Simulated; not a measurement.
# Y2C2I2, PBE: a self-consistent calculation at fixed positions

Program: an electronic-structure code (development build), plane waves with its own PAW datasets. The cell matches entry 8103927 of the Crystallography Open Database, at 0.994 times its volume per atom.

## Input

Lengths are in Å, energies in eV and positions fractional. Keys for the starting density, mixing and convergence are left out.

```yaml
crystal:
  lattice:
    - [0.0, 3.857822, 0.0]
    - [3.579412, -1.928911, 0.0]
    - [0.540145, 0.0, -10.375924]
  atoms:
    - { symbol: "Y", position: [0.147, 0.294, 0.864] }
    - { symbol: "Y", position: [0.853, 0.706, 0.136] }
    - { symbol: C, position: [0.42366, 0.84732, 0.9694] }
    - { symbol: C, position: [0.57634, 0.15268, 0.0306] }
    - { symbol: I, position: [0.1707, 0.3414, 0.3324] }
    - { symbol: I, position: [0.8293, 0.6586, 0.6676] }
kpoints:
  mp_grid: { grid: [5, 5, 2], shift: [0.0, 0.0, 0.0] }
magnetization:
  spin_polarized: false
scf:
  occupations: { method: fermi_dirac }
  lower_state_search: "off"
hamiltonian:
  pseudopotentials: { kind: paw }
  xc: pbe
basis:
  ecutwfc: 420
```

## Result

- Free energy: -23230.2662 eV per cell, -3871.7110 eV per atom (its zero depends on the PAW datasets)
- Energy extrapolated to zero smearing: -23230.2505 eV per cell
- Valence electrons: 64
- k-points at the start of the run: 18
- Spin: not polarised

Electrons near each atom are the smooth valence density's integral over a sphere (radii in Å: Y 1.40, C 1.06, I 1.40). The spheres may overlap, only waves up to 11 Å⁻¹ are summed, and the values aren't ionic charges.

| Atom | Electrons |
|---|---|
| Y 1 | 8.95 |
| Y 2 | 8.95 |
| C 3 | 4.29 |
| C 4 | 4.29 |
| I 5 | 15.17 |
| I 6 | 15.17 |

Long-wave Fourier components of the smooth valence density, as its integral over the cell times exp(-iG·r), in electrons:

| h k l | d, Å | Re | Im |
|---|---|---|---|
| 0 0 1 | 10.376 | 4.87 | 0.00 |
| 0 0 2 | 5.188 | -10.2 | 0.00 |
| 0 1 0 | 3.575 | -13.0 | 0.00 |
| 0 0 3 | 3.459 | 17.1 | 0.00 |
| 0 1 1 | 3.435 | -1.91 | 0.00 |
| 1 0 0 | 3.395 | 13.1 | 0.00 |
| 1 -1 0 | 3.395 | 13.1 | 0.00 |
| 0 1 -1 | 3.327 | 15.1 | 0.00 |
| 1 0 1 | 3.251 | -14.2 | 0.00 |
| 1 -1 -1 | 3.251 | -14.2 | 0.00 |
| 1 0 -1 | 3.203 | 4.05 | 0.00 |
| 1 -1 1 | 3.203 | 4.05 | 0.00 |
| 0 1 2 | 3.018 | 31.5 | 0.00 |
| 0 1 -2 | 2.874 | -13.9 | 0.00 |

This state isn't known to be the ground state.
